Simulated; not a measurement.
# O2SeLaV, HSE06: a self-consistent calculation at fixed positions

Program: an electronic-structure code (development build), plane waves with its own PAW datasets. The cell is a crystal's, with a point defect. It was generated, and needn't be a real material.

## Input

Lengths are in Å, energies in eV and positions fractional. Keys for the starting density, mixing and convergence are left out.

```yaml
crystal:
  lattice:
    - [4.220937, 0.015158, -0.043437]
    - [0.015158, 4.259007, -0.030281]
    - [-0.043437, -0.030281, 4.160553]
  atoms:
    - { symbol: O, position: [0.505934, 0.489835, 0.991987] }
    - { symbol: O, position: [0.994411, 0.510859, 0.519081] }
    - { symbol: Se, position: [0.500273, 0.995404, 0.483284] }
    - { symbol: La, position: [0.005754, 0.98962, 0.011051] }
    - { symbol: V, position: [0.497108, 0.49744, 0.488811] }
kpoints:
  mp_grid: { grid: [3, 3, 3], shift: [0, 0, 0] }
magnetization:
  spin_polarized: false
scf:
  occupations: { method: fermi_dirac }
hamiltonian:
  pseudopotentials: { kind: paw }
  xc: hse06
basis:
  ecutwfc: 420
```

## Result

The hybrid ran on the mesh above. Its free energy and density were then corrected to a 4×4×4 mesh, by adding the change that a PBE run showed between the two meshes.

- Free energy: -15773.7391 eV per cell, -3154.7478 eV per atom (its zero depends on the PAW datasets)
- Valence electrons: 52
- k-points at the start of the run: 14
- Spin: not polarised

Electrons near each atom are the smooth valence density's integral over a sphere (radii in Å: O 0.95, Se 1.40, La 1.40, V 1.40). The spheres may overlap, only waves up to 11 Å⁻¹ are summed, and the values aren't ionic charges.

| Atom | Electrons |
|---|---|
| O 1 | 5.63 |
| O 2 | 5.63 |
| Se 3 | 15.88 |
| La 4 | 8.06 |
| V 5 | 12.96 |

Long-wave Fourier components of the smooth valence density, as its integral over the cell times exp(-iG·r), in electrons:

| h k l | d, Å | Re | Im |
|---|---|---|---|
| 0 1 0 | 4.259 | -1.30 | 0.66 |
| 1 0 0 | 4.220 | -16.9 | -0.01 |
| 0 0 1 | 4.160 | -16.9 | -1.61 |
| 1 1 0 | 3.008 | 1.21 | 0.36 |
| 0 1 -1 | 2.997 | 1.21 | 1.12 |
| 1 0 -1 | 2.994 | 14.2 | -1.79 |
| 1 -1 0 | 2.987 | 1.16 | -0.98 |
| 0 1 1 | 2.955 | 1.16 | -2.14 |
| 1 0 1 | 2.932 | 13.7 | 1.78 |
| 1 1 -1 | 2.467 | 12.8 | 0.03 |
| 1 -1 -1 | 2.432 | 12.4 | -0.60 |
| 1 -1 1 | 2.421 | 12.5 | -0.50 |
| 1 1 1 | 2.409 | 12.4 | 0.12 |
| 0 2 0 | 2.129 | 22.3 | 0.88 |

This state isn't known to be the ground state.
